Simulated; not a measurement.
# Cu4S8Y4, r2SCAN: a self-consistent calculation at fixed positions

Program: an electronic-structure code (development build), plane waves with its own PAW datasets. The cell matches entry 1526830 of the Crystallography Open Database, at 0.979 times its volume per atom.

## Input

Lengths are in Å, energies in eV and positions fractional. Keys for the starting density, mixing and convergence are left out.

```yaml
crystal:
  lattice:
    - [13.35996267, 0.0, 0.0]
    - [0.0, 3.95366709, 0.0]
    - [0.0, 0.0, 6.24729452]
  atoms:
    - { symbol: Cu, position: [0.4465, 0.25, 0.3919] }
    - { symbol: Cu, position: [0.0535, 0.75, 0.8919] }
    - { symbol: Cu, position: [0.9465, 0.25, 0.1081] }
    - { symbol: Cu, position: [0.5535, 0.75, 0.6081] }
    - { symbol: S, position: [0.4623, 0.25, 0.7597] }
    - { symbol: S, position: [0.0377, 0.75, 0.2597] }
    - { symbol: S, position: [0.9623, 0.25, 0.7403] }
    - { symbol: S, position: [0.5377, 0.75, 0.2403] }
    - { symbol: "Y", position: [0.13488, 0.25, 0.4925] }
    - { symbol: "Y", position: [0.36512, 0.75, 0.9925] }
    - { symbol: "Y", position: [0.63488, 0.25, 0.0075] }
    - { symbol: "Y", position: [0.86512, 0.75, 0.5075] }
    - { symbol: S, position: [0.2934, 0.25, 0.231] }
    - { symbol: S, position: [0.2066, 0.75, 0.731] }
    - { symbol: S, position: [0.7934, 0.25, 0.269] }
    - { symbol: S, position: [0.7066, 0.75, 0.769] }
kpoints:
  mp_grid: { grid: [2, 5, 3], shift: [0.5, 0.5, 0.0] }
magnetization:
  spin_polarized: false
scf:
  occupations: { method: gaussian, width: 0.0964 }
  lower_state_search: "off"
hamiltonian:
  pseudopotentials: { kind: paw }
  xc: r2scan
basis:
  ecutwfc: 500
```

## Result

- Free energy: -49236.0083 eV per cell, -3077.2505 eV per atom (its zero depends on the PAW datasets)
- Energy extrapolated to zero smearing: -49236.0083 eV per cell
- Valence electrons: 168
- k-points at the start of the run: 6
- Spin: not polarised

Electrons near each atom are the smooth valence density's integral over a sphere (radii in Å: Cu 1.40, S 1.32, Y 1.40). The spheres may overlap, only waves up to 11 Å⁻¹ are summed, and the values aren't ionic charges.

| Atom | Electrons |
|---|---|
| Cu 1 | 18.58 |
| Cu 2 | 18.58 |
| Cu 3 | 18.58 |
| Cu 4 | 18.58 |
| S 5 | 5.52 |
| S 6 | 5.52 |
| S 7 | 5.52 |
| S 8 | 5.52 |
| Y 9 | 8.83 |
| Y 10 | 8.83 |
| Y 11 | 8.83 |
| Y 12 | 8.83 |
| S 13 | 5.52 |
| S 14 | 5.52 |
| S 15 | 5.52 |
| S 16 | 5.52 |

Long-wave Fourier components of the smooth valence density, as its integral over the cell times exp(-iG·r), in electrons:

| h k l | d, Å | Re | Im |
|---|---|---|---|
| 2 0 0 | 6.680 | 51.8 | 0.00 |
| 1 0 1 | 5.659 | 27.1 | 0.00 |
| 1 0 -1 | 5.659 | 27.1 | 0.00 |
| 2 0 1 | 4.563 | 25.9 | 0.00 |
| 2 0 -1 | 4.563 | -25.9 | 0.00 |
| 3 0 1 | 3.626 | 47.2 | 0.00 |
| 3 0 -1 | 3.626 | 47.2 | 0.00 |
| 2 1 0 | 3.402 | 27.4 | 0.00 |
| 2 -1 0 | 3.402 | -27.4 | 0.00 |
| 0 1 1 | 3.341 | -39.3 | 0.00 |
| 0 1 -1 | 3.341 | 39.3 | 0.00 |
| 4 0 0 | 3.340 | 4.18 | 0.00 |
| 1 1 1 | 3.241 | 30.7 | 0.00 |
| 1 1 -1 | 3.241 | 30.7 | 0.00 |

This state isn't known to be the ground state.
